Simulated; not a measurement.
# Hg2In2Cl2O4, Hartree-Fock: a self-consistent calculation at fixed positions

Program: an electronic-structure code (development build), plane waves with its own PAW datasets. The cell is a known structure type with other elements put in, at an estimated volume. It was generated, and needn't be a real material.

## Input

Lengths are in Å, energies in eV and positions fractional. Keys for the starting density, mixing and convergence are left out.

```yaml
crystal:
  lattice:
    - [-5.445158, 0.0, 0.0]
    - [0.0, -5.394839, 0.0]
    - [2.722579, 0.0, 6.011737]
  atoms:
    - { symbol: Hg, position: [0.385, 0.75, 0.77] }
    - { symbol: Hg, position: [0.615, 0.25, 0.23] }
    - { symbol: In, position: [0.09, 0.75, 0.18] }
    - { symbol: In, position: [0.91, 0.25, 0.82] }
    - { symbol: Cl, position: [0.75, 0.75, 0.5] }
    - { symbol: Cl, position: [0.25, 0.25, 0.5] }
    - { symbol: O, position: [0.75, 0.0, 0.0] }
    - { symbol: O, position: [0.25, 0.5, 0.0] }
    - { symbol: O, position: [0.25, 0.0, 0.0] }
    - { symbol: O, position: [0.75, 0.5, 0.0] }
kpoints:
  mp_grid: { grid: [2, 2, 2], shift: [0, 0, 0] }
magnetization:
  spin_polarized: false
scf:
  occupations: { method: fermi_dirac }
hamiltonian:
  pseudopotentials: { kind: paw }
  xc: hf
basis:
  ecutwfc: 420
```

## Result

The hybrid ran on the mesh above. Its free energy and density were then corrected to a 4×4×3 mesh, by adding the change that a PBE run showed between the two meshes.

- Free energy: -42803.7843 eV per cell, -4280.3784 eV per atom (its zero depends on the PAW datasets)
- Valence electrons: 104
- k-points at the start of the run: 6
- Spin: not polarised

Electrons near each atom are the smooth valence density's integral over a sphere (radii in Å: Hg 1.40, In 1.40, Cl 1.28, O 0.95). The spheres may overlap, only waves up to 11 Å⁻¹ are summed, and the values aren't ionic charges.

| Atom | Electrons |
|---|---|
| Hg 1 | 18.21 |
| Hg 2 | 18.21 |
| In 3 | 11.13 |
| In 4 | 11.13 |
| Cl 5 | 6.24 |
| Cl 6 | 6.24 |
| O 7 | 5.76 |
| O 8 | 5.76 |
| O 9 | 5.76 |
| O 10 | 5.76 |

Long-wave Fourier components of the smooth valence density, as its integral over the cell times exp(-iG·r), in electrons:

| h k l | d, Å | Re | Im |
|---|---|---|---|
| 0 0 1 | 6.012 | 25.3 | 0.00 |
| 1 0 0 | 4.960 | -7.66 | 0.00 |
| 1 0 -1 | 4.960 | -7.66 | 0.00 |
| 0 1 1 | 4.015 | -13.5 | 0.00 |
| 0 1 -1 | 4.015 | 13.5 | 0.00 |
| 1 1 0 | 3.651 | 18.9 | 0.00 |
| 1 1 -1 | 3.651 | -18.9 | 0.00 |
| 1 -1 0 | 3.651 | -18.9 | 0.00 |
| 1 -1 -1 | 3.651 | 18.9 | 0.00 |
| 1 0 1 | 3.228 | 13.1 | 0.00 |
| 1 0 -2 | 3.228 | 13.1 | 0.00 |
| 0 0 2 | 3.006 | -8.18 | 0.00 |
| 1 1 1 | 2.770 | 39.4 | 0.00 |
| 1 1 -2 | 2.770 | -39.4 | 0.00 |

This state isn't known to be the ground state.
